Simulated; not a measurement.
# NH3, PBE: a self-consistent calculation at fixed positions

Program: an electronic-structure code (development build), plane waves with its own PAW datasets. The system is an isolated atom, molecule or cluster in a periodic box.

## Input

Lengths are in Å, energies in eV and positions fractional. Keys for the starting density, mixing and convergence are left out.

```yaml
crystal:
  lattice:
    - [9.549765, 0.0, 0.0]
    - [0.0, 9.179235, 0.0]
    - [0.0, 0.0, 8.841171]
  atoms:
    - { symbol: "N", position: [0.496957255, 0.502880823, 0.537755178] }
    - { symbol: H, position: [0.49381976, 0.566777026, 0.449788323] }
    - { symbol: H, position: [0.416413995, 0.433222974, 0.550211677] }
    - { symbol: H, position: [0.583586005, 0.443933904, 0.525184421] }
kpoints:
  mp_grid: { grid: [1, 1, 1], shift: [0.0, 0.0, 0.0] }
magnetization:
  spin_polarized: false
scf:
  occupations: { method: fixed }
  lower_state_search: "off"
hamiltonian:
  pseudopotentials: { kind: paw }
  xc: pbe
basis:
  ecutwfc: 420
```

## Result

- Free energy: -432.5277 eV per cell, -108.1319 eV per atom (its zero depends on the PAW datasets)
- Valence electrons: 8
- k-points at the start of the run: 1
- Spin: not polarised

Electrons near each atom are the smooth valence density's integral over a sphere (radii in Å: N 1.02, H 0.66). The spheres may overlap, only waves up to 11 Å⁻¹ are summed, and the values aren't ionic charges.

| Atom | Electrons |
|---|---|
| N 1 | 5.52 |
| H 2 | 1.04 |
| H 3 | 0.98 |
| H 4 | 1.01 |

Long-wave Fourier components of the smooth valence density, as its integral over the cell times exp(-iG·r), in electrons:

| h k l | d, Å | Re | Im |
|---|---|---|---|
| 1 0 0 | 9.550 | -7.46 | -0.12 |
| 0 1 0 | 9.179 | -7.44 | -0.14 |
| 0 0 1 | 8.841 | -7.31 | 1.40 |
| 1 1 0 | 6.618 | 6.94 | 0.18 |
| 1 -1 0 | 6.618 | 6.96 | 0.03 |
| 1 0 1 | 6.488 | 6.87 | -1.19 |
| 1 0 -1 | 6.488 | 6.77 | 1.40 |
| 0 1 1 | 6.368 | 6.93 | -1.17 |
| 0 1 -1 | 6.368 | 6.69 | 1.47 |
| 1 1 1 | 5.298 | -6.51 | 1.03 |
| 1 1 -1 | 5.298 | -6.21 | -1.37 |
| 1 -1 1 | 5.298 | -6.31 | 1.24 |
| 1 -1 -1 | 5.298 | -6.43 | -1.25 |
| 2 0 0 | 4.775 | 6.07 | 0.22 |

This state isn't known to be the ground state.
